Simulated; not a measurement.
# Ba2CuWO6, PBE: a self-consistent calculation at fixed positions

Program: an electronic-structure code (development build), plane waves with its own PAW datasets. The cell is strained, with displaced atoms. It was generated, and needn't be a real material.

## Input

Lengths are in Å, energies in eV and positions fractional. Keys for the starting density, mixing and convergence are left out.

```yaml
crystal:
  lattice:
    - [-0.018258, 5.509078, 0.005726]
    - [5.499818, -0.018258, -0.001031]
    - [2.74158, 2.740967, -4.261199]
  atoms:
    - { symbol: Ba, position: [0.75184, 0.266477, 0.493282] }
    - { symbol: Ba, position: [0.243354, 0.779076, 0.493702] }
    - { symbol: Cu, position: [0.018574, 0.991428, 0.993354] }
    - { symbol: W, position: [0.489868, 0.534167, 0.993275] }
    - { symbol: O, position: [0.229897, 0.259271, 0.01712] }
    - { symbol: O, position: [0.255091, 0.770715, 0.996313] }
    - { symbol: O, position: [0.7763, 0.742004, 0.997735] }
    - { symbol: O, position: [0.717941, 0.259452, 0.988225] }
    - { symbol: O, position: [0.280069, 0.278771, 0.464007] }
    - { symbol: O, position: [0.729144, 0.708826, 0.566373] }
kpoints:
  mp_grid: { grid: [4, 4, 4], shift: [0.0, 0.5, 0.5] }
magnetization:
  spin_polarized: false
scf:
  occupations: { method: gaussian, width: 0.0349 }
  lower_state_search: "off"
hamiltonian:
  pseudopotentials: { kind: paw }
  xc: pbe
total_charge: -2
basis:
  ecutwfc: 420
```

## Result

- Free energy: -32292.2038 eV per cell, -3229.2204 eV per atom (its zero depends on the PAW datasets)
- Energy extrapolated to zero smearing: -32292.2015 eV per cell
- Valence electrons: 91
- k-points at the start of the run: 32
- Spin: not polarised

Electrons near each atom are the smooth valence density's integral over a sphere (radii in Å: Ba 1.40, Cu 1.40, W 1.40, O 0.95). The spheres may overlap, only waves up to 11 Å⁻¹ are summed, and the values aren't ionic charges.

| Atom | Electrons |
|---|---|
| Ba 1 | 7.57 |
| Ba 2 | 7.56 |
| Cu 3 | 19.58 |
| W 4 | 13.92 |
| O 5 | 5.78 |
| O 6 | 5.92 |
| O 7 | 5.81 |
| O 8 | 5.77 |
| O 9 | 5.76 |
| O 10 | 5.85 |

Long-wave Fourier components of the smooth valence density, as its integral over the cell times exp(-iG·r), in electrons:

| h k l | d, Å | Re | Im |
|---|---|---|---|
| 1 0 0 | 4.632 | 5.37 | -2.64 |
| 1 0 1 | 4.623 | 3.91 | -2.30 |
| 0 1 1 | 4.623 | 4.43 | 3.42 |
| 0 1 0 | 4.621 | 4.67 | 2.73 |
| 0 0 1 | 4.263 | 26.1 | 1.59 |
| 1 -1 0 | 3.905 | 24.9 | -4.47 |
| 1 1 1 | 3.879 | 25.1 | -0.21 |
| 1 -1 -1 | 2.882 | 18.3 | -1.73 |
| 1 -1 1 | 2.877 | 19.0 | 0.40 |
| 1 1 0 | 2.871 | 19.1 | -2.69 |
| 1 1 2 | 2.868 | 19.0 | 2.86 |
| 2 0 1 | 2.755 | 18.2 | -3.55 |
| 0 2 1 | 2.750 | 17.2 | -0.30 |
| 1 0 -1 | 2.528 | 11.8 | -1.95 |

This state isn't known to be the ground state.
